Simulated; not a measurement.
# SbO3, HSE06: a self-consistent calculation at fixed positions

Program: an electronic-structure code (development build), plane waves with its own PAW datasets. The system is an isolated atom, molecule or cluster in a periodic box.

## Input

Lengths are in Å, energies in eV and positions fractional. Keys for the starting density, mixing and convergence are left out.

```yaml
crystal:
  lattice:
    - [10.243849, 0.0, 0.0]
    - [0.0, 10.122689, 0.0]
    - [0.0, 0.0, 8.488174]
  atoms:
    - { symbol: Sb, position: [0.515579985, 0.476700582, 0.506792477] }
    - { symbol: O, position: [0.548410208, 0.639658048, 0.429730779] }
    - { symbol: O, position: [0.643920007, 0.360341952, 0.516811932] }
    - { symbol: O, position: [0.356079993, 0.427793932, 0.570269221] }
kpoints:
  mp_grid: { grid: [1, 1, 1], shift: [0, 0, 0] }
magnetization:
  spin_polarized: true
scf:
  occupations: { method: gaussian, width: 0.0637 }
hamiltonian:
  pseudopotentials: { kind: paw }
  xc: hse06
basis:
  ecutwfc: 420
```

## Result

- Free energy: -8180.9910 eV per cell, -2045.2478 eV per atom (its zero depends on the PAW datasets)
- Energy extrapolated to zero smearing: -8180.9910 eV per cell
- Valence electrons: 33
- k-points at the start of the run: 1
- Spin: collinear
- Total spin moment of the cell: about 1.0 μB

Electrons near each atom are the smooth valence density's integral over a sphere (radii in Å: Sb 1.40, O 0.95). The spheres may overlap, only waves up to 11 Å⁻¹ are summed, and the values aren't ionic charges. The spin moments are the program's own, from other spheres that don't overlap.

| Atom | Electrons | Spin moment, μB |
|---|---|---|
| Sb 1 | 14.29 | 0.00 |
| O 2 | 5.49 | 0.68 |
| O 3 | 5.64 | 0.12 |
| O 4 | 5.62 | 0.05 |

Long-wave Fourier components of the smooth valence density, as its integral over the cell times exp(-iG·r), in electrons:

| h k l | d, Å | Re | Im |
|---|---|---|---|
| 1 0 0 | 10.244 | -26.6 | 3.07 |
| 0 1 0 | 10.123 | -26.5 | -4.87 |
| 0 0 1 | 8.488 | -30.0 | 1.31 |
| 1 1 0 | 7.200 | 22.1 | 1.02 |
| 1 -1 0 | 7.200 | 21.2 | -3.16 |
| 1 0 1 | 6.536 | 26.4 | -3.34 |
| 1 0 -1 | 6.536 | 22.0 | -3.01 |
| 0 1 1 | 6.504 | 27.7 | 3.09 |
| 0 1 -1 | 6.504 | 20.6 | 6.40 |
| 1 1 1 | 5.491 | -25.2 | -0.15 |
| 1 1 -1 | 5.491 | -15.8 | -1.65 |
| 1 -1 1 | 5.491 | -18.2 | 4.07 |
| 1 -1 -1 | 5.491 | -20.1 | 2.89 |
| 2 0 0 | 5.122 | 13.1 | -5.35 |

This state isn't known to be the ground state.
